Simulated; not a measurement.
# Ge2Zr2AsS, PBE: a self-consistent calculation at fixed positions

Program: an electronic-structure code (development build), plane waves with its own PAW datasets. The cell is a crystal's, with a point defect. It was generated, and needn't be a real material.

## Input

Lengths are in Å, energies in eV and positions fractional. Keys for the starting density, mixing and convergence are left out.

```yaml
crystal:
  lattice:
    - [3.663775, 0.007431, 0.040075]
    - [0.007431, 3.643001, 0.003873]
    - [0.088809, 0.008583, 8.222762]
  atoms:
    - { symbol: Ge, position: [0.981499, 0.994559, 0.993387] }
    - { symbol: Ge, position: [0.527438, 0.451959, 0.007171] }
    - { symbol: Zr, position: [0.977551, 0.500002, 0.289549] }
    - { symbol: Zr, position: [0.461703, 0.991118, 0.726933] }
    - { symbol: As, position: [0.000112, 0.526821, 0.627306] }
    - { symbol: S, position: [0.472437, 0.972515, 0.380056] }
kpoints:
  mp_grid: { grid: [5, 5, 3], shift: [0.0, 0.0, 0.5] }
magnetization:
  spin_polarized: false
scf:
  occupations: { method: gaussian, width: 0.0953 }
  lower_state_search: "off"
hamiltonian:
  pseudopotentials: { kind: paw }
  xc: pbe
basis:
  ecutwfc: 420
```

## Result

- Free energy: -22720.9115 eV per cell, -3786.8186 eV per atom (its zero depends on the PAW datasets)
- Energy extrapolated to zero smearing: -22720.9087 eV per cell
- Valence electrons: 73
- k-points at the start of the run: 38
- Spin: not polarised

Electrons near each atom are the smooth valence density's integral over a sphere (radii in Å: Ge 1.40, Zr 1.40, As 1.40, S 1.32). The spheres may overlap, only waves up to 11 Å⁻¹ are summed, and the values aren't ionic charges.

| Atom | Electrons |
|---|---|
| Ge 1 | 13.20 |
| Ge 2 | 13.19 |
| Zr 3 | 9.99 |
| Zr 4 | 10.12 |
| As 5 | 14.34 |
| S 6 | 5.43 |

Long-wave Fourier components of the smooth valence density, as its integral over the cell times exp(-iG·r), in electrons:

| h k l | d, Å | Re | Im |
|---|---|---|---|
| 0 0 1 | 8.221 | 8.40 | 6.66 |
| 0 0 2 | 4.111 | 7.67 | -6.71 |
| 1 0 0 | 3.663 | 8.14 | 1.75 |
| 0 1 0 | 3.643 | -7.27 | 0.10 |
| 1 0 1 | 3.373 | -3.75 | 1.32 |
| 0 1 1 | 3.333 | 4.90 | -0.33 |
| 0 1 -1 | 3.328 | 7.78 | -8.48 |
| 1 0 -1 | 3.319 | -8.05 | 5.28 |
| 1 0 2 | 2.765 | -0.23 | -3.02 |
| 0 0 3 | 2.740 | 32.1 | 3.63 |
| 0 1 2 | 2.729 | 1.40 | 6.34 |
| 0 1 -2 | 2.724 | -0.66 | -11.8 |
| 1 0 -2 | 2.706 | 0.30 | 9.24 |
| 1 1 0 | 2.588 | -2.68 | 1.23 |

This state isn't known to be the ground state.
